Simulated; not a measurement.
# HC, PBE: a self-consistent calculation at fixed positions

Program: an electronic-structure code (development build), plane waves with its own PAW datasets. The system is an isolated atom, molecule or cluster in a periodic box.

## Input

Lengths are in Å, energies in eV and positions fractional. Keys for the starting density, mixing and convergence are left out.

```yaml
crystal:
  lattice:
    - [12.13479, 0.0, 0.0]
    - [0.0, 10.237743, 0.0]
    - [0.0, 0.0, 9.098883]
  atoms:
    - { symbol: H, position: [0.771924, 0.718106, 0.225499] }
    - { symbol: C, position: [0.728705, 0.640198, 0.2715] }
kpoints:
  mp_grid: { grid: [1, 1, 1], shift: [0.0, 0.0, 0.0] }
magnetization:
  spin_polarized: false
scf:
  occupations: { method: gaussian, width: 0.196 }
  lower_state_search: "off"
hamiltonian:
  pseudopotentials: { kind: paw }
  xc: pbe
basis:
  ecutwfc: 420
```

## Result

- Free energy: -259.8308 eV per cell, -129.9154 eV per atom (its zero depends on the PAW datasets)
- Energy extrapolated to zero smearing: -259.7427 eV per cell
- Valence electrons: 5
- k-points at the start of the run: 1
- Spin: not polarised

Electrons near each atom are the smooth valence density's integral over a sphere (radii in Å: H 0.66, C 1.06). The spheres may overlap, only waves up to 11 Å⁻¹ are summed, and the values aren't ionic charges.

| Atom | Electrons |
|---|---|
| H 1 | 0.96 |
| C 2 | 3.34 |

Long-wave Fourier components of the smooth valence density, as its integral over the cell times exp(-iG·r), in electrons:

| h k l | d, Å | Re | Im |
|---|---|---|---|
| 1 0 0 | 12.135 | -0.46 | 4.76 |
| 0 1 0 | 10.238 | -2.70 | 3.76 |
| 0 0 1 | 9.099 | -0.43 | -4.62 |
| 1 1 0 | 7.825 | -3.25 | -2.84 |
| 1 -1 0 | 7.825 | 3.94 | -2.28 |
| 1 0 1 | 7.280 | 4.51 | 0.01 |
| 1 0 -1 | 7.280 | -4.29 | -0.82 |
| 0 1 1 | 6.801 | 3.83 | 2.22 |
| 0 1 -1 | 6.801 | -3.15 | -2.75 |
| 2 0 0 | 6.067 | -4.12 | -0.78 |
| 1 1 1 | 5.933 | -2.43 | 3.42 |
| 1 1 -1 | 5.933 | 2.80 | -2.62 |
| 1 -1 1 | 5.933 | -2.41 | -3.41 |
| 1 -1 -1 | 5.933 | 1.80 | 3.89 |

This state isn't known to be the ground state.
